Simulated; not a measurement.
# K2NaGaF6, PBEsol: a self-consistent calculation at fixed positions

Program: an electronic-structure code (development build), plane waves with its own PAW datasets. The cell is a known structure type with other elements put in, then strained and with its atoms displaced. It was generated, and needn't be a real material.

## Input

Lengths are in Å, energies in eV and positions fractional. Keys for the starting density, mixing and convergence are left out.

```yaml
crystal:
  lattice:
    - [0.012129, 4.121123, 4.144229]
    - [4.107247, 0.006179, 4.150179]
    - [4.0887, 4.108527, 0.024726]
  atoms:
    - { symbol: K, position: [0.215698, 0.27123, 0.270528] }
    - { symbol: K, position: [0.759149, 0.715598, 0.752811] }
    - { symbol: Na, position: [0.524688, 0.499912, 0.464795] }
    - { symbol: Ga, position: [0.006772, 0.979257, 0.041849] }
    - { symbol: F, position: [0.765228, 0.249296, 0.188831] }
    - { symbol: F, position: [0.247029, 0.770315, 0.232173] }
    - { symbol: F, position: [0.212342, 0.766377, 0.794479] }
    - { symbol: F, position: [0.781456, 0.246651, 0.749524] }
    - { symbol: F, position: [0.265695, 0.181125, 0.777277] }
    - { symbol: F, position: [0.791085, 0.743497, 0.254028] }
kpoints:
  mp_grid: { grid: [4, 4, 4], shift: [0.5, 0.5, 0.0] }
magnetization:
  spin_polarized: false
scf:
  occupations: { method: fermi_dirac }
  lower_state_search: "off"
hamiltonian:
  pseudopotentials: { kind: paw }
  xc: pbesol
basis:
  ecutwfc: 420
```

## Result

- Free energy: -13064.5279 eV per cell, -1306.4528 eV per atom (its zero depends on the PAW datasets)
- Energy extrapolated to zero smearing: -13064.5279 eV per cell
- Valence electrons: 82
- k-points at the start of the run: 32
- Spin: not polarised

Electrons near each atom are the smooth valence density's integral over a sphere (radii in Å: K 1.40, Na 1.40, Ga 1.40, F 0.96). The spheres may overlap, only waves up to 11 Å⁻¹ are summed, and the values aren't ionic charges.

| Atom | Electrons |
|---|---|
| K 1 | 7.84 |
| K 2 | 7.84 |
| Na 3 | 8.61 |
| Ga 4 | 13.77 |
| F 5 | 6.78 |
| F 6 | 6.77 |
| F 7 | 6.72 |
| F 8 | 6.69 |
| F 9 | 6.71 |
| F 10 | 6.74 |

Long-wave Fourier components of the smooth valence density, as its integral over the cell times exp(-iG·r), in electrons:

| h k l | d, Å | Re | Im |
|---|---|---|---|
| 1 1 1 | 4.765 | 10.7 | -2.19 |
| 0 1 0 | 4.756 | 4.64 | 1.73 |
| 1 0 0 | 4.747 | 9.47 | 0.71 |
| 0 0 1 | 4.728 | 7.90 | -4.04 |
| 1 1 0 | 4.135 | 17.7 | -4.01 |
| 1 0 1 | 4.112 | 16.4 | -4.18 |
| 0 1 1 | 4.092 | 18.2 | 2.43 |
| 2 1 1 | 2.922 | 15.0 | 4.43 |
| 1 2 1 | 2.919 | 15.3 | -2.84 |
| 0 1 -1 | 2.909 | 14.0 | -0.26 |
| 1 -1 0 | 2.903 | 13.2 | -7.43 |
| 1 1 2 | 2.898 | 14.7 | -4.47 |
| 1 0 -1 | 2.898 | 14.7 | 0.04 |
| 2 2 1 | 2.498 | -1.43 | -0.63 |

This state isn't known to be the ground state.
